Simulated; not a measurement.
# K2HCl6, PBE: a self-consistent calculation at fixed positions

Program: an electronic-structure code (development build), plane waves with its own PAW datasets. The cell is a known structure type with other elements put in, then strained and with its atoms displaced. It was generated, and needn't be a real material.

## Input

Lengths are in Å, energies in eV and positions fractional. Keys for the starting density, mixing and convergence are left out.

```yaml
crystal:
  lattice:
    - [0.228279, 5.254802, 5.176671]
    - [4.976934, 0.328758, 5.076193]
    - [4.974633, 5.152023, 0.331058]
  atoms:
    - { symbol: K, position: [0.240624, 0.257259, 0.25575] }
    - { symbol: K, position: [0.758139, 0.740848, 0.74353] }
    - { symbol: H, position: [0.9949, 0.009001, 0.991533] }
    - { symbol: Cl, position: [0.196202, 0.786012, 0.25658] }
    - { symbol: Cl, position: [0.210009, 0.748979, 0.768193] }
    - { symbol: Cl, position: [0.776317, 0.238739, 0.763972] }
    - { symbol: Cl, position: [0.789814, 0.216469, 0.217048] }
    - { symbol: Cl, position: [0.247554, 0.245799, 0.733103] }
    - { symbol: Cl, position: [0.78436, 0.758877, 0.22854] }
kpoints:
  mp_grid: { grid: [3, 3, 3], shift: [0.5, 0.0, 0.5] }
magnetization:
  spin_polarized: false
scf:
  occupations: { method: fermi_dirac }
  lower_state_search: "off"
hamiltonian:
  pseudopotentials: { kind: paw }
  xc: pbe
basis:
  ecutwfc: 420
```

## Result

- Free energy: -9572.4614 eV per cell, -1063.6068 eV per atom (its zero depends on the PAW datasets)
- Energy extrapolated to zero smearing: -9572.2194 eV per cell
- Valence electrons: 61
- k-points at the start of the run: 14
- Spin: not polarised

Electrons near each atom are the smooth valence density's integral over a sphere (radii in Å: K 1.40, H 0.66, Cl 1.28). The spheres may overlap, only waves up to 11 Å⁻¹ are summed, and the values aren't ionic charges.

| Atom | Electrons |
|---|---|
| K 1 | 7.79 |
| K 2 | 7.79 |
| H 3 | 0.34 |
| Cl 4 | 6.01 |
| Cl 5 | 5.99 |
| Cl 6 | 6.03 |
| Cl 7 | 6.00 |
| Cl 8 | 6.01 |
| Cl 9 | 6.01 |

Long-wave Fourier components of the smooth valence density, as its integral over the cell times exp(-iG·r), in electrons:

| h k l | d, Å | Re | Im |
|---|---|---|---|
| 1 1 1 | 6.057 | 4.59 | 0.00 |
| 1 0 0 | 5.694 | 8.65 | 0.12 |
| 0 1 0 | 5.554 | 3.30 | -0.08 |
| 0 0 1 | 5.547 | 2.40 | 0.20 |
| 1 0 1 | 5.021 | -1.88 | 0.48 |
| 1 1 0 | 4.944 | -2.25 | 2.35 |
| 0 1 1 | 4.854 | -1.81 | -2.09 |
| 2 1 1 | 3.682 | 4.11 | 2.10 |
| 1 1 2 | 3.567 | 3.88 | 0.64 |
| 1 2 1 | 3.542 | 3.96 | -3.09 |
| 1 -1 0 | 3.418 | 4.58 | -1.09 |
| 1 0 -1 | 3.390 | 4.03 | 3.29 |
| 0 1 -1 | 3.383 | 3.55 | 1.68 |
| 2 1 2 | 3.140 | -1.39 | 0.04 |

This state isn't known to be the ground state.
